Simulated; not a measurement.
# Fe2NbGa, r2SCAN: a self-consistent calculation at fixed positions

Program: an electronic-structure code (development build), plane waves with its own PAW datasets. The cell is a known structure type with other elements put in, then strained and with its atoms displaced. It was generated, and needn't be a real material.

## Input

Lengths are in Å, energies in eV and positions fractional. Keys for the starting density, mixing and convergence are left out.

```yaml
crystal:
  lattice:
    - [0.071688, 3.129914, 2.967275]
    - [3.044333, -0.032053, 3.071017]
    - [2.890715, 3.080038, 0.121564]
  atoms:
    - { symbol: Fe, position: [0.240308, 0.245354, 0.267582] }
    - { symbol: Fe, position: [0.767935, 0.740264, 0.746427] }
    - { symbol: Nb, position: [0.492612, 0.501409, 0.521244] }
    - { symbol: Ga, position: [0.009437, 0.008422, 0.976483] }
kpoints:
  mp_grid: { grid: [5, 5, 5], shift: [0.5, 0.0, 0.5] }
magnetization:
  spin_polarized: false
scf:
  occupations: { method: fermi_dirac }
  lower_state_search: "off"
hamiltonian:
  pseudopotentials: { kind: paw }
  xc: r2scan
basis:
  ecutwfc: 500
```

## Result

- Free energy: -17325.5822 eV per cell, -4331.3955 eV per atom (its zero depends on the PAW datasets)
- Energy extrapolated to zero smearing: -17325.5694 eV per cell
- Valence electrons: 58
- k-points at the start of the run: 63
- Spin: not polarised

Electrons near each atom are the smooth valence density's integral over a sphere (radii in Å: Fe 1.40, Nb 1.40, Ga 1.40). The spheres may overlap, only waves up to 11 Å⁻¹ are summed, and the values aren't ionic charges.

| Atom | Electrons |
|---|---|
| Fe 1 | 16.03 |
| Fe 2 | 16.02 |
| Nb 3 | 11.51 |
| Ga 4 | 12.45 |

Long-wave Fourier components of the smooth valence density, as the integral over the cell of the density times exp(-iG·r), in electrons:

| h k l | d, Å | Re | Im |
|---|---|---|---|
| 0 1 0 | 3.579 | 1.48 | -0.47 |
| 1 1 1 | 3.530 | 1.86 | 1.13 |
| 1 0 0 | 3.407 | 4.17 | -1.00 |
| 0 0 1 | 3.334 | 0.41 | 2.50 |
| 1 0 1 | 3.120 | -7.18 | 1.86 |
| 1 1 0 | 2.952 | -7.10 | -1.21 |
| 0 1 1 | 2.925 | -7.12 | -0.12 |
| 1 -1 0 | 2.164 | 29.5 | -1.09 |
| 1 2 1 | 2.162 | 29.6 | -0.20 |
| 2 1 1 | 2.152 | 29.3 | -1.29 |
| 0 1 -1 | 2.136 | 29.0 | 0.65 |
| 1 1 2 | 2.105 | 28.5 | -0.81 |
| 1 0 -1 | 2.002 | 26.9 | -0.48 |
| 1 -1 1 | 1.885 | 3.89 | 1.13 |

This state isn't known to be the ground state. Spin polarisation was switched off, and a magnetic state may lie much lower.
